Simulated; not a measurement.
# MnInNi2, a composed functional: a self-consistent calculation at fixed positions

Program: an electronic-structure code (development build), plane waves with its own PAW datasets. The cell is strained, with displaced atoms. It was generated, and needn't be a real material.

## Input

Lengths are in Å, energies in eV and positions fractional. Keys for the starting density, mixing and convergence are left out.

```yaml
crystal:
  lattice:
    - [0.029863, 2.994945, 2.997956]
    - [3.124092, -0.08436, 3.11218]
    - [3.127463, 3.11254, -0.087731]
  atoms:
    - { symbol: Mn, position: [0.497149, 0.479687, 0.519567] }
    - { symbol: In, position: [0.989083, 0.06007, 0.998989] }
    - { symbol: Ni, position: [0.246929, 0.277835, 0.259193] }
    - { symbol: Ni, position: [0.745359, 0.784773, 0.783055] }
kpoints:
  mp_grid: { grid: [5, 5, 5], shift: [0.0, 0.0, 0.0] }
magnetization:
  spin_polarized: false
scf:
  occupations: { method: fermi_dirac }
  lower_state_search: "off"
hamiltonian:
  pseudopotentials: { kind: paw }
  xc: { exchange: { slater: 0.12, rpbe: 0.88 }, correlation: lyp }
basis:
  ecutwfc: 420
```

## Result

- Free energy: -21135.8299 eV per cell, -5283.9575 eV per atom (its zero depends on the PAW datasets)
- Energy extrapolated to zero smearing: -21135.6665 eV per cell
- Valence electrons: 64
- k-points at the start of the run: 63
- Spin: not polarised

Electrons near each atom are the smooth valence density's integral over a sphere (radii in Å: Mn 1.40, In 1.40, Ni 1.38). The spheres may overlap, only waves up to 11 Å⁻¹ are summed, and the values aren't ionic charges.

| Atom | Electrons |
|---|---|
| Mn 1 | 14.34 |
| In 2 | 11.67 |
| Ni 3 | 17.61 |
| Ni 4 | 17.60 |

Long-wave Fourier components of the smooth valence density, as its integral over the cell times exp(-iG·r), in electrons:

| h k l | d, Å | Re | Im |
|---|---|---|---|
| 0 0 1 | 3.661 | -0.46 | 1.19 |
| 0 1 0 | 3.656 | -2.65 | -4.87 |
| 1 1 1 | 3.525 | -5.73 | -2.03 |
| 1 0 0 | 3.480 | -2.95 | 0.38 |
| 0 1 1 | 3.111 | -8.23 | 6.20 |
| 1 1 0 | 3.094 | -9.39 | 3.96 |
| 1 0 1 | 3.091 | -9.16 | 2.47 |
| 0 1 -1 | 2.262 | 36.3 | -1.47 |
| 1 1 2 | 2.205 | 33.5 | -11.9 |
| 1 2 1 | 2.204 | 32.0 | -13.0 |
| 1 0 -1 | 2.184 | 35.5 | 4.97 |
| 1 -1 0 | 2.180 | 34.8 | 6.31 |
| 2 1 1 | 2.119 | 33.9 | -6.92 |
| 1 0 2 | 1.903 | -5.37 | 2.66 |

This state isn't known to be the ground state.
